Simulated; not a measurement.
# Ce2B4Ru4, PBE: a self-consistent calculation at fixed positions

Program: an electronic-structure code (development build), plane waves with its own PAW datasets. The cell is a slab in vacuum. It was generated, and needn't be a real material.

## Input

Lengths are in Å, energies in eV and positions fractional. Keys for the starting density, mixing and convergence are left out.

```yaml
crystal:
  lattice:
    - [5.875311, 0.0, 0.0]
    - [1.760499, 5.213142, 0.0]
    - [0.0, 0.0, 20.62964335]
  atoms:
    - { symbol: Ce, position: [0.431184, 0.341426, 0.41202845], spin: 1.0 }
    - { symbol: B, position: [0.269906, 0.78947, 0.48428766] }
    - { symbol: B, position: [0.171949, 0.341454, 0.57047631] }
    - { symbol: B, position: [0.943793, 0.365126, 0.43166826] }
    - { symbol: B, position: [0.742473, 0.966492, 0.50982483] }
    - { symbol: Ce, position: [0.636847, 0.425907, 0.58797155], spin: 1.0 }
    - { symbol: Ru, position: [0.430327, 0.966409, 0.55444167], spin: 2.0 }
    - { symbol: Ru, position: [0.973941, 0.168137, 0.50519453], spin: 2.0 }
    - { symbol: Ru, position: [0.667446, 0.700725, 0.43818725], spin: 2.0 }
    - { symbol: Ru, position: [0.060801, 0.622477, 0.51415415], spin: 2.0 }
kpoints:
  mp_grid: { grid: [3, 4, 1], shift: [0.5, 0.5, 0.0] }
magnetization:
  spin_polarized: true
scf:
  occupations: { method: gaussian, width: 0.0302 }
hamiltonian:
  pseudopotentials: { kind: paw }
  xc: pbe
efield:
  axis: 3
  dipole_correction: true
basis:
  ecutwfc: 420
```

## Result

- Free energy: -37285.7681 eV per cell, -3728.5768 eV per atom (its zero depends on the PAW datasets)
- Energy extrapolated to zero smearing: -37285.7650 eV per cell
- Valence electrons: 100
- k-points at the start of the run: 6
- Spin: collinear
- Total spin moment of the cell: about 1.7 μB

Electrons near each atom are the smooth valence density's integral over a sphere (radii in Å: Ce 1.40, B 1.15, Ru 1.40). The spheres may overlap, only waves up to 11 Å⁻¹ are summed, and the values aren't ionic charges. The spin moments are the program's own, from other spheres that don't overlap.

| Atom | Electrons | Spin moment, μB |
|---|---|---|
| Ce 1 | 9.32 | 0.81 |
| B 2 | 3.15 | 0.01 |
| B 3 | 3.09 | 0.00 |
| B 4 | 3.17 | 0.02 |
| B 5 | 3.11 | 0.01 |
| Ce 6 | 9.38 | 0.51 |
| Ru 7 | 15.34 | -0.06 |
| Ru 8 | 15.81 | -0.02 |
| Ru 9 | 15.23 | 0.00 |
| Ru 10 | 15.76 | -0.01 |

Long-wave Fourier components of the smooth valence density, as its integral over the cell times exp(-iG·r), in electrons:

| h k l | d, Å | Re | Im |
|---|---|---|---|
| 0 0 1 | 20.630 | -92.4 | 1.17 |
| 0 0 2 | 10.315 | 72.2 | -2.50 |
| 0 0 3 | 6.877 | -46.4 | 4.06 |
| 1 0 0 | 5.566 | -3.46 | 4.83 |
| 1 0 1 | 5.374 | 3.22 | -3.37 |
| 1 0 -1 | 5.374 | -2.03 | -4.58 |
| 0 1 0 | 5.213 | -5.88 | 1.67 |
| 0 0 4 | 5.157 | 22.3 | -5.77 |
| 0 1 1 | 5.054 | 6.31 | 1.61 |
| 0 1 -1 | 5.054 | 2.14 | -6.43 |
| 1 0 2 | 4.899 | 1.41 | 0.68 |
| 1 0 -2 | 4.899 | 12.3 | 2.75 |
| 0 1 2 | 4.653 | -3.99 | -3.37 |
| 0 1 -2 | 4.653 | 3.85 | 11.6 |

This state isn't known to be the ground state. An open f shell has many self-consistent states, and a run often ends in a higher one.
